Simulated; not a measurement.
# Tm3In3Rh3, PBE +U: a self-consistent calculation at fixed positions

Program: an electronic-structure code (development build), plane waves with its own PAW datasets. The cell is a known structure type with other elements put in, at an estimated volume. It was generated, and needn't be a real material.

## Input

Lengths are in Å, energies in eV and positions fractional. Keys for the starting density, mixing and convergence are left out.

```yaml
crystal:
  lattice:
    - [7.48988553, 0.0, 0.0]
    - [-3.74494226, 6.48643541, 0.0]
    - [0.0, 0.0, 3.85185472]
  atoms:
    - { symbol: Tm, position: [0.585, 0.0, 0.5], spin: 2.0 }
    - { symbol: Tm, position: [0.415, 0.415, 0.5], spin: 2.0 }
    - { symbol: Tm, position: [0.0, 0.585, 0.5], spin: 2.0 }
    - { symbol: In, position: [0.245, 0.0, 0.0] }
    - { symbol: In, position: [0.755, 0.755, 0.0] }
    - { symbol: In, position: [0.0, 0.245, 0.0] }
    - { symbol: Rh, position: [0.0, 0.0, 0.5], spin: 1.0 }
    - { symbol: Rh, position: [0.3333, 0.6667, 0.0], spin: 1.0 }
    - { symbol: Rh, position: [0.6667, 0.3333, 0.0], spin: 1.0 }
kpoints:
  mp_grid: { grid: [3, 3, 5], shift: [0.0, 0.0, 0.5] }
magnetization:
  spin_polarized: true
scf:
  occupations: { method: fermi_dirac }
hamiltonian:
  pseudopotentials: { kind: paw }
  xc: pbe
  hubbard:
    projectors: all-electron-ortho-atomic
    sites: [{ species: Tm, l: f, u: 3.99, j: 0.91 }]
basis:
  ecutwfc: 420
```

## Result

- Free energy: -74741.6906 eV per cell, -8304.6323 eV per atom (its zero depends on the PAW datasets)
- Energy extrapolated to zero smearing: -74741.5261 eV per cell
- Valence electrons: 159
- k-points at the start of the run: 23 (the crystal's symmetry wasn't imposed)
- Spin: collinear
- Total spin moment of the cell: about 4.8 μB

Electrons near each atom are the smooth valence density's integral over a sphere (radii in Å: Tm 1.40, In 1.40, Rh 1.40). The spheres may overlap, only waves up to 11 Å⁻¹ are summed, and the values aren't ionic charges. The spin moments are the program's own, from other spheres that don't overlap.

| Atom | Electrons | Spin moment, μB |
|---|---|---|
| Tm 1 | 20.83 | 1.62 |
| Tm 2 | 20.82 | 1.62 |
| Tm 3 | 20.83 | 1.62 |
| In 4 | 11.66 | 0.00 |
| In 5 | 11.66 | 0.00 |
| In 6 | 11.66 | 0.00 |
| Rh 7 | 16.53 | -0.01 |
| Rh 8 | 16.25 | 0.01 |
| Rh 9 | 16.25 | 0.01 |

Long-wave Fourier components of the smooth valence density, as its integral over the cell times exp(-iG·r), in electrons:

| h k l | d, Å | Re | Im |
|---|---|---|---|
| 0 1 0 | 6.486 | -2.92 | 0.00 |
| 1 0 0 | 6.486 | -2.92 | 0.00 |
| 1 -1 0 | 6.486 | -2.94 | 0.00 |
| 0 0 1 | 3.852 | -13.1 | 0.00 |
| 1 1 0 | 3.745 | 7.66 | 15.9 |
| 1 -2 0 | 3.745 | 7.65 | 15.9 |
| 2 -1 0 | 3.745 | 7.66 | -15.9 |
| 0 1 1 | 3.312 | -2.64 | 0.00 |
| 0 1 -1 | 3.312 | -2.64 | 0.00 |
| 1 0 1 | 3.312 | -2.64 | 0.00 |
| 1 0 -1 | 3.312 | -2.64 | 0.00 |
| 1 -1 1 | 3.312 | -2.65 | 0.00 |
| 1 -1 -1 | 3.312 | -2.65 | 0.00 |
| 0 2 0 | 3.243 | 24.1 | 0.00 |

This state isn't known to be the ground state. An open f shell has many self-consistent states, and a run often ends in a higher one.
